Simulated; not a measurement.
# Te2Cu4Cl4O6, r2SCAN: a self-consistent calculation at fixed positions

Program: an electronic-structure code (development build), plane waves with its own PAW datasets. The cell is a known structure type with other elements put in, at an estimated volume. It was generated, and needn't be a real material.

## Input

Lengths are in Å, energies in eV and positions fractional. Keys for the starting density, mixing and convergence are left out.

```yaml
crystal:
  lattice:
    - [6.1662247, 0.0, 0.0]
    - [0.80282648, 6.23251942, 0.0]
    - [2.80194842, 2.52996209, 6.68478692]
  atoms:
    - { symbol: Te, position: [0.22714, 0.23982, 0.75794] }
    - { symbol: Te, position: [0.77286, 0.76018, 0.24206] }
    - { symbol: Cu, position: [0.71739, 0.55894, 0.73304] }
    - { symbol: Cu, position: [0.28261, 0.44106, 0.26696] }
    - { symbol: Cu, position: [0.27495, 0.82169, 0.53835] }
    - { symbol: Cu, position: [0.72505, 0.17831, 0.46165] }
    - { symbol: Cl, position: [0.14839, 0.07679, 0.24609] }
    - { symbol: Cl, position: [0.85161, 0.92321, 0.75391] }
    - { symbol: Cl, position: [0.69513, 0.30414, 0.08531] }
    - { symbol: Cl, position: [0.30487, 0.69586, 0.91469] }
    - { symbol: O, position: [0.5112, 0.3359, 0.7027] }
    - { symbol: O, position: [0.4888, 0.6641, 0.2973] }
    - { symbol: O, position: [0.3342, 0.1641, 0.5339] }
    - { symbol: O, position: [0.6658, 0.8359, 0.4661] }
    - { symbol: O, position: [0.0931, 0.5028, 0.6465] }
    - { symbol: O, position: [0.9069, 0.4972, 0.3535] }
kpoints:
  mp_grid: { grid: [3, 3, 3], shift: [0.0, 0.0, 0.5] }
magnetization:
  spin_polarized: false
scf:
  occupations: { method: fermi_dirac }
  lower_state_search: "off"
hamiltonian:
  pseudopotentials: { kind: paw }
  xc: r2scan
basis:
  ecutwfc: 500
```

## Result

- Free energy: -48254.2778 eV per cell, -3015.8924 eV per atom (its zero depends on the PAW datasets)
- Energy extrapolated to zero smearing: -48254.0048 eV per cell
- Valence electrons: 172
- k-points at the start of the run: 14
- Spin: not polarised

Electrons near each atom are the smooth valence density's integral over a sphere (radii in Å: Te 1.40, Cu 1.40, Cl 1.28, O 0.95). The spheres may overlap, only waves up to 11 Å⁻¹ are summed, and the values aren't ionic charges.

| Atom | Electrons |
|---|---|
| Te 1 | 15.23 |
| Te 2 | 15.23 |
| Cu 3 | 18.10 |
| Cu 4 | 18.10 |
| Cu 5 | 18.10 |
| Cu 6 | 18.10 |
| Cl 7 | 6.19 |
| Cl 8 | 6.19 |
| Cl 9 | 6.18 |
| Cl 10 | 6.18 |
| O 11 | 5.80 |
| O 12 | 5.80 |
| O 13 | 5.77 |
| O 14 | 5.77 |
| O 15 | 5.78 |
| O 16 | 5.78 |

Long-wave Fourier components of the smooth valence density, as its integral over the cell times exp(-iG·r), in electrons:

| h k l | d, Å | Re | Im |
|---|---|---|---|
| 0 0 1 | 6.685 | -47.3 | 0.00 |
| 0 1 0 | 5.829 | -20.3 | 0.00 |
| 1 0 0 | 5.741 | -13.2 | 0.00 |
| 0 1 1 | 5.452 | -4.96 | 0.00 |
| 1 0 1 | 5.364 | 8.71 | 0.00 |
| 1 1 1 | 4.632 | 14.4 | 0.00 |
| 1 -1 0 | 4.111 | 11.5 | 0.00 |
| 1 1 0 | 4.070 | -2.73 | 0.00 |
| 0 1 -1 | 3.780 | -14.8 | 0.00 |
| 1 0 -1 | 3.761 | 5.13 | 0.00 |
| 1 1 2 | 3.590 | 34.6 | 0.00 |
| 1 -1 -1 | 3.506 | -4.18 | 0.00 |
| 1 -1 1 | 3.497 | 47.2 | 0.00 |
| 0 1 2 | 3.479 | 43.2 | 0.00 |

This state isn't known to be the ground state.
